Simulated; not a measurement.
# K4N4C4S4, LDA: a self-consistent calculation at fixed positions

Program: an electronic-structure code (development build), plane waves with its own PAW datasets. The cell matches entry 1010625 of the Crystallography Open Database, at 0.978 times its volume per atom.

## Input

Lengths are in Å, energies in eV and positions fractional. Keys for the starting density, mixing and convergence are left out.

```yaml
crystal:
  lattice:
    - [6.611042, 0.0, 0.0]
    - [0.0, 7.524279, 0.0]
    - [0.0, 0.0, 6.586226]
  atoms:
    - { symbol: K, position: [0.212, 0.0, 0.75] }
    - { symbol: K, position: [0.788, 0.5, 0.25] }
    - { symbol: K, position: [0.788, 0.0, 0.25] }
    - { symbol: K, position: [0.212, 0.5, 0.75] }
    - { symbol: "N", position: [0.08, 0.25, 0.4] }
    - { symbol: "N", position: [0.92, 0.25, 0.9] }
    - { symbol: "N", position: [0.08, 0.75, 0.1] }
    - { symbol: "N", position: [0.92, 0.75, 0.6] }
    - { symbol: C, position: [0.205, 0.25, 0.28] }
    - { symbol: C, position: [0.795, 0.25, 0.78] }
    - { symbol: C, position: [0.205, 0.75, 0.22] }
    - { symbol: C, position: [0.795, 0.75, 0.72] }
    - { symbol: S, position: [0.385, 0.25, 0.095] }
    - { symbol: S, position: [0.615, 0.25, 0.595] }
    - { symbol: S, position: [0.385, 0.75, 0.405] }
    - { symbol: S, position: [0.615, 0.75, 0.905] }
kpoints:
  mp_grid: { grid: [3, 3, 3], shift: [0.0, 0.0, 0.5] }
magnetization:
  spin_polarized: false
scf:
  occupations: { method: cold, width: 0.0208 }
  lower_state_search: "off"
hamiltonian:
  pseudopotentials: { kind: paw }
  xc: lda
basis:
  ecutwfc: 420
```

## Result

- Free energy: -11935.5844 eV per cell, -745.9740 eV per atom (its zero depends on the PAW datasets)
- Energy extrapolated to zero smearing: -11935.5844 eV per cell
- Valence electrons: 96
- k-points at the start of the run: 8
- Spin: not polarised

Electrons near each atom are the smooth valence density's integral over a sphere (radii in Å: K 1.40, N 1.02, C 1.06, S 1.32). The spheres may overlap, only waves up to 11 Å⁻¹ are summed, and the values aren't ionic charges.

| Atom | Electrons |
|---|---|
| K 1 | 7.83 |
| K 2 | 7.83 |
| K 3 | 7.83 |
| K 4 | 7.83 |
| N 5 | 5.36 |
| N 6 | 5.36 |
| N 7 | 5.36 |
| N 8 | 5.36 |
| C 9 | 4.86 |
| C 10 | 4.86 |
| C 11 | 4.86 |
| C 12 | 4.86 |
| S 13 | 5.52 |
| S 14 | 5.52 |
| S 15 | 5.52 |
| S 16 | 5.52 |

Long-wave Fourier components of the smooth valence density, as its integral over the cell times exp(-iG·r), in electrons:

| h k l | d, Å | Re | Im |
|---|---|---|---|
| 1 0 0 | 6.611 | 12.2 | 0.00 |
| 1 0 1 | 4.666 | 3.51 | 0.00 |
| 1 0 -1 | 4.666 | -3.51 | 0.00 |
| 1 1 1 | 3.965 | -0.12 | 0.00 |
| 1 1 -1 | 3.965 | -0.12 | 0.00 |
| 1 -1 1 | 3.965 | 0.12 | 0.00 |
| 1 -1 -1 | 3.965 | 0.12 | 0.00 |
| 0 2 0 | 3.762 | -16.7 | 0.00 |
| 2 0 0 | 3.305 | -18.1 | 0.00 |
| 0 0 2 | 3.293 | -21.6 | 0.00 |
| 1 2 0 | 3.270 | -1.73 | 0.00 |
| 1 -2 0 | 3.270 | -1.73 | 0.00 |
| 0 1 2 | 3.017 | 6.44 | 0.00 |
| 0 1 -2 | 3.017 | -6.44 | 0.00 |

This state isn't known to be the ground state.
